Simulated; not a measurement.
# RePbCl2O2H2, a composed functional: a self-consistent calculation at fixed positions

Program: an electronic-structure code (development build), plane waves with its own PAW datasets. The cell is a crystal's, with a point defect. It was generated, and needn't be a real material.

## Input

Lengths are in Å, energies in eV and positions fractional. Keys for the starting density, mixing and convergence are left out.

```yaml
crystal:
  lattice:
    - [0.015732, 3.778905, -0.036596]
    - [5.414943, -1.868118, 0.004288]
    - [-2.093583, 1.939868, -6.323883]
  atoms:
    - { symbol: Re, position: [0.169736, 0.102084, 0.759847] }
    - { symbol: Pb, position: [0.828249, 0.897084, 0.238449] }
    - { symbol: Cl, position: [0.431446, 0.673483, 0.810637] }
    - { symbol: Cl, position: [0.56257, 0.329028, 0.192874] }
    - { symbol: O, position: [0.192575, 0.807275, 0.411022] }
    - { symbol: O, position: [0.80556, 0.19369, 0.59157] }
    - { symbol: H, position: [0.110226, 0.623576, 0.408574] }
    - { symbol: H, position: [0.886342, 0.372585, 0.591429] }
kpoints:
  mp_grid: { grid: [5, 4, 3], shift: [0.0, 0.0, 0.5] }
magnetization:
  spin_polarized: false
scf:
  occupations: { method: fermi_dirac, width: 0.0104 }
  lower_state_search: "off"
hamiltonian:
  pseudopotentials: { kind: paw }
  xc: { exchange: { slater: 0.75, pbe: 0.25 }, correlation: lda }
total_charge: 1
basis:
  ecutwfc: 420
```

## Result

- Free energy: -25667.6319 eV per cell, -3208.4540 eV per atom (its zero depends on the PAW datasets)
- Energy extrapolated to zero smearing: -25667.6310 eV per cell
- Valence electrons: 56
- k-points at the start of the run: 31
- Spin: not polarised

Electrons near each atom are the smooth valence density's integral over a sphere (radii in Å: Re 1.40, Pb 1.40, Cl 1.28, O 0.95, H 0.66). The spheres may overlap, only waves up to 11 Å⁻¹ are summed, and the values aren't ionic charges.

| Atom | Electrons |
|---|---|
| Re 1 | 12.76 |
| Pb 2 | 11.83 |
| Cl 3 | 6.00 |
| Cl 4 | 6.06 |
| O 5 | 5.73 |
| O 6 | 5.72 |
| H 7 | 0.97 |
| H 8 | 1.02 |

Long-wave Fourier components of the smooth valence density, as its integral over the cell times exp(-iG·r), in electrons:

| h k l | d, Å | Re | Im |
|---|---|---|---|
| 0 0 1 | 6.310 | -4.88 | 0.94 |
| 0 1 0 | 5.149 | 15.6 | -0.43 |
| 0 1 -1 | 4.794 | -13.2 | -0.68 |
| 1 -1 1 | 3.517 | 4.57 | 0.60 |
| 1 0 0 | 3.513 | 5.03 | -0.70 |
| 0 1 1 | 3.489 | 6.38 | 0.78 |
| 1 0 1 | 3.350 | 7.42 | 0.60 |
| 1 -1 0 | 3.295 | 7.93 | -0.39 |
| 0 1 -2 | 3.170 | 2.37 | 0.82 |
| 0 0 2 | 3.155 | -17.3 | -0.21 |
| 1 -1 2 | 2.889 | -15.3 | -0.01 |
| 1 0 -1 | 2.849 | -15.3 | -0.33 |
| 0 2 -1 | 2.698 | -15.7 | -0.04 |
| 1 1 0 | 2.623 | 10.5 | -0.43 |

This state isn't known to be the ground state.
